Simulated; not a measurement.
# Pt4Se2, PBE: a self-consistent calculation at fixed positions

Program: an electronic-structure code (development build), plane waves with its own PAW datasets. The cell is a known structure type with other elements put in, then strained and with its atoms displaced. It was generated, and needn't be a real material.

## Input

Lengths are in Å, energies in eV and positions fractional. Keys for the starting density, mixing and convergence are left out.

```yaml
crystal:
  lattice:
    - [0.0002, 3.848879, 3.795674]
    - [3.793549, 0.015497, 3.780378]
    - [3.785464, 3.825498, 0.023581]
  atoms:
    - { symbol: Pt, position: [0.624372, 0.631835, 0.61257] }
    - { symbol: Pt, position: [0.108447, 0.635531, 0.63904] }
    - { symbol: Pt, position: [0.633082, 0.602098, 0.129687] }
    - { symbol: Pt, position: [0.630229, 0.115706, 0.601672] }
    - { symbol: Se, position: [0.003424, 0.993844, 0.998093] }
    - { symbol: Se, position: [0.271473, 0.238573, 0.242456] }
kpoints:
  mp_grid: { grid: [4, 4, 4], shift: [0.0, 0.5, 0.5] }
magnetization:
  spin_polarized: false
scf:
  occupations: { method: methfessel_paxton, width: 0.0374 }
  lower_state_search: "off"
hamiltonian:
  pseudopotentials: { kind: paw }
  xc: pbe
basis:
  ecutwfc: 420
```

## Result

- Free energy: -61026.8165 eV per cell, -10171.1361 eV per atom (its zero depends on the PAW datasets)
- Energy extrapolated to zero smearing: -61026.8165 eV per cell
- Valence electrons: 104
- k-points at the start of the run: 32
- Spin: not polarised

Electrons near each atom are the smooth valence density's integral over a sphere (radii in Å: Pt 1.40, Se 1.40). The spheres may overlap, only waves up to 11 Å⁻¹ are summed, and the values aren't ionic charges.

| Atom | Electrons |
|---|---|
| Pt 1 | 17.00 |
| Pt 2 | 17.00 |
| Pt 3 | 17.03 |
| Pt 4 | 17.03 |
| Se 5 | 14.58 |
| Se 6 | 14.58 |

Long-wave Fourier components of the smooth valence density, as its integral over the cell times exp(-iG·r), in electrons:

| h k l | d, Å | Re | Im |
|---|---|---|---|
| 1 1 1 | 4.401 | -5.01 | -7.71 |
| 1 0 0 | 4.400 | -6.78 | 8.52 |
| 0 1 0 | 4.377 | -5.52 | 7.45 |
| 0 0 1 | 4.365 | -7.63 | 5.14 |
| 1 0 1 | 3.829 | 3.42 | 1.04 |
| 0 1 1 | 3.789 | -5.58 | -1.02 |
| 1 1 0 | 3.776 | -0.11 | 1.03 |
| 2 1 1 | 2.703 | 19.8 | -0.91 |
| 1 -1 0 | 2.696 | 19.7 | -4.84 |
| 1 1 2 | 2.691 | 19.4 | 0.97 |
| 1 2 1 | 2.678 | 19.8 | -0.08 |
| 0 1 -1 | 2.675 | 19.9 | -1.28 |
| 1 0 -1 | 2.672 | 19.6 | -6.22 |
| 2 0 1 | 2.311 | 19.7 | 22.1 |

This state isn't known to be the ground state.
